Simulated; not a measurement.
# Pt2As4Ce2, r2SCAN: a self-consistent calculation at fixed positions

Program: an electronic-structure code (development build), plane waves with its own PAW datasets. The cell is a known structure type with other elements put in, then strained and with its atoms displaced. It was generated, and needn't be a real material.

## Input

Lengths are in Å, energies in eV and positions fractional. Keys for the starting density, mixing and convergence are left out.

```yaml
crystal:
  lattice:
    - [3.942061, 0.000258, 0.002679]
    - [0.000258, 3.947976, 0.002284]
    - [0.006917, 0.005897, 10.175455]
  atoms:
    - { symbol: Pt, position: [0.796643, 0.302451, 0.984731] }
    - { symbol: Pt, position: [0.295801, 0.721673, 0.012553] }
    - { symbol: As, position: [0.175631, 0.215586, 0.203277] }
    - { symbol: As, position: [0.759854, 0.743186, 0.839798] }
    - { symbol: Ce, position: [0.257137, 0.216408, 0.723862] }
    - { symbol: Ce, position: [0.691268, 0.756885, 0.25267] }
    - { symbol: As, position: [0.732444, 0.228062, 0.480455] }
    - { symbol: As, position: [0.324845, 0.693974, 0.479007] }
kpoints:
  mp_grid: { grid: [5, 5, 2], shift: [0.0, 0.0, 0.5] }
magnetization:
  spin_polarized: false
scf:
  occupations: { method: fermi_dirac, width: 0.0303 }
  lower_state_search: standard
hamiltonian:
  pseudopotentials: { kind: paw }
  xc: r2scan
basis:
  ecutwfc: 500
```

## Result

- Free energy: -57717.4069 eV per cell, -7214.6759 eV per atom (its zero depends on the PAW datasets)
- Energy extrapolated to zero smearing: -57717.3972 eV per cell
- Valence electrons: 120
- k-points at the start of the run: 25
- Spin: not polarised

Electrons near each atom are the smooth valence density's integral over a sphere (radii in Å: Pt 1.40, As 1.40, Ce 1.40). The spheres may overlap, only waves up to 11 Å⁻¹ are summed, and the values aren't ionic charges.

| Atom | Electrons |
|---|---|
| Pt 1 | 17.25 |
| Pt 2 | 17.14 |
| As 3 | 14.33 |
| As 4 | 14.56 |
| Ce 5 | 9.31 |
| Ce 6 | 9.54 |
| As 7 | 14.15 |
| As 8 | 14.19 |

Long-wave Fourier components of the smooth valence density, as its integral over the cell times exp(-iG·r), in electrons:

| h k l | d, Å | Re | Im |
|---|---|---|---|
| 0 0 1 | 10.175 | 15.6 | -5.17 |
| 0 0 2 | 5.088 | 21.9 | 9.04 |
| 0 1 0 | 3.948 | -5.40 | 0.36 |
| 1 0 0 | 3.942 | -3.27 | 2.00 |
| 0 1 1 | 3.682 | -9.84 | 3.12 |
| 0 1 -1 | 3.679 | 2.20 | 6.44 |
| 1 0 1 | 3.678 | -1.35 | 1.90 |
| 1 0 -1 | 3.674 | 17.9 | 3.63 |
| 0 0 3 | 3.392 | -13.1 | 1.53 |
| 0 1 2 | 3.121 | -23.3 | 0.61 |
| 1 0 2 | 3.118 | -27.7 | 1.92 |
| 0 1 -2 | 3.117 | 2.26 | 6.36 |
| 1 0 -2 | 3.114 | 12.1 | 6.55 |
| 1 1 0 | 2.790 | 12.6 | -13.6 |

This state isn't known to be the ground state.
